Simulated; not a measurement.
# Pt24Y8, a composed functional: a self-consistent calculation at fixed positions

Program: an electronic-structure code (development build), plane waves with its own PAW datasets. The cell is disordered. It was generated, and needn't be a real material.

## Input

Lengths are in Å, energies in eV and positions fractional. Keys for the starting density, mixing and convergence are left out.

```yaml
crystal:
  lattice:
    - [8.918497, 1.683438, 1.964372]
    - [0.577885, 7.642508, -1.494558]
    - [-0.554059, -0.119984, 8.442217]
  atoms:
    - { symbol: Pt, position: [0.511395, 0.395997, 0.400212] }
    - { symbol: Pt, position: [0.83566, 0.976139, 0.780118] }
    - { symbol: Pt, position: [0.19118, 0.369598, 0.213474] }
    - { symbol: Pt, position: [0.693501, 0.536798, 0.521003] }
    - { symbol: Pt, position: [0.403468, 0.722639, 0.483334] }
    - { symbol: Pt, position: [0.792813, 0.270633, 0.285128] }
    - { symbol: Pt, position: [0.201922, 0.693986, 0.844993] }
    - { symbol: Pt, position: [0.635467, 0.052948, 0.27416] }
    - { symbol: Pt, position: [0.476133, 0.503104, 0.72156] }
    - { symbol: Pt, position: [0.740765, 0.253879, 0.00539] }
    - { symbol: Pt, position: [0.012975, 0.233038, 0.070619] }
    - { symbol: Pt, position: [0.995477, 0.087824, 0.384689] }
    - { symbol: Pt, position: [0.147769, 0.41507, 0.92835] }
    - { symbol: Pt, position: [0.926907, 0.531184, 0.320948] }
    - { symbol: Pt, position: [0.752721, 0.613751, 0.797377] }
    - { symbol: Pt, position: [0.716127, 0.846195, 0.560937] }
    - { symbol: Pt, position: [0.153254, 0.938927, 0.099393] }
    - { symbol: Pt, position: [0.25474, 0.107438, 0.328864] }
    - { symbol: Pt, position: [0.442931, 0.02518, 0.492105] }
    - { symbol: Pt, position: [0.895428, 0.95597, 0.049122] }
    - { symbol: Pt, position: [0.864931, 0.849152, 0.300279] }
    - { symbol: Pt, position: [0.486554, 0.246084, 0.130886] }
    - { symbol: Pt, position: [0.493338, 0.816156, 0.732866] }
    - { symbol: Pt, position: [0.226235, 0.993088, 0.824909] }
    - { symbol: "Y", position: [0.470979, 0.89837, 0.06314] }
    - { symbol: "Y", position: [0.435708, 0.192269, 0.81525] }
    - { symbol: "Y", position: [0.654742, 0.649718, 0.235913] }
    - { symbol: "Y", position: [0.360916, 0.563505, 0.064107] }
    - { symbol: "Y", position: [0.009085, 0.21374, 0.717068] }
    - { symbol: "Y", position: [0.230506, 0.413386, 0.574661] }
    - { symbol: "Y", position: [0.717641, 0.203834, 0.590682] }
    - { symbol: "Y", position: [0.132161, 0.733484, 0.393184] }
kpoints:
  mp_grid: { grid: [2, 3, 3], shift: [0.0, 0.5, 0.5] }
magnetization:
  spin_polarized: false
scf:
  occupations: { method: fermi_dirac }
  lower_state_search: "off"
hamiltonian:
  pseudopotentials: { kind: paw }
  xc: { exchange: r2scan, correlation: pbe }
basis:
  ecutwfc: 500
```

## Result

- Free energy: -331711.4605 eV per cell, -10365.9831 eV per atom (its zero depends on the PAW datasets)
- Energy extrapolated to zero smearing: -331711.1663 eV per cell
- Valence electrons: 520
- k-points at the start of the run: 10
- Spin: not polarised

Electrons near each atom are the smooth valence density's integral over a sphere (radii in Å: Pt 1.40, Y 1.40). The spheres may overlap, only waves up to 11 Å⁻¹ are summed, and the values aren't ionic charges.

| Atom | Electrons |
|---|---|
| Pt 1 | 17.65 |
| Pt 2 | 17.29 |
| Pt 3 | 17.52 |
| Pt 4 | 17.82 |
| Pt 5 | 17.46 |
| Pt 6 | 17.82 |
| Pt 7 | 17.36 |
| Pt 8 | 17.65 |
| Pt 9 | 17.46 |
| Pt 10 | 17.34 |
| Pt 11 | 17.61 |
| Pt 12 | 17.56 |
| Pt 13 | 17.34 |
| Pt 14 | 17.44 |
| Pt 15 | 16.90 |
| Pt 16 | 17.57 |
| Pt 17 | 17.64 |
| Pt 18 | 17.49 |
| Pt 19 | 17.36 |
| Pt 20 | 17.41 |
| Pt 21 | 17.68 |
| Pt 22 | 17.59 |
| Pt 23 | 17.66 |
| Pt 24 | 17.39 |
| Y 25 | 9.18 |
| Y 26 | 9.20 |
| Y 27 | 9.08 |
| Y 28 | 9.19 |
| Y 29 | 9.04 |
| Y 30 | 9.06 |
| Y 31 | 9.24 |
| Y 32 | 9.05 |

Long-wave Fourier components of the smooth valence density, as its integral over the cell times exp(-iG·r), in electrons:

| h k l | d, Å | Re | Im |
|---|---|---|---|
| 1 0 0 | 8.903 | -13.8 | 14.2 |
| 0 0 1 | 8.110 | -9.92 | -38.3 |
| 0 1 0 | 7.399 | 32.1 | -23.0 |
| 1 0 1 | 6.691 | 59.9 | -66.8 |
| 1 1 0 | 6.538 | 20.9 | -10.0 |
| 0 1 -1 | 6.299 | 65.9 | -15.4 |
| 1 0 -1 | 5.480 | 35.1 | -0.70 |
| 1 1 -1 | 5.284 | -1.26 | 11.0 |
| 1 -1 0 | 5.105 | 26.5 | 23.5 |
| 1 -1 1 | 5.011 | -35.1 | 16.8 |
| 1 1 1 | 4.916 | 39.1 | 26.2 |
| 0 1 1 | 4.895 | -37.3 | -43.7 |
| 2 0 0 | 4.452 | -21.0 | 3.34 |
| 2 1 0 | 4.313 | -9.04 | 8.07 |

This state isn't known to be the ground state.
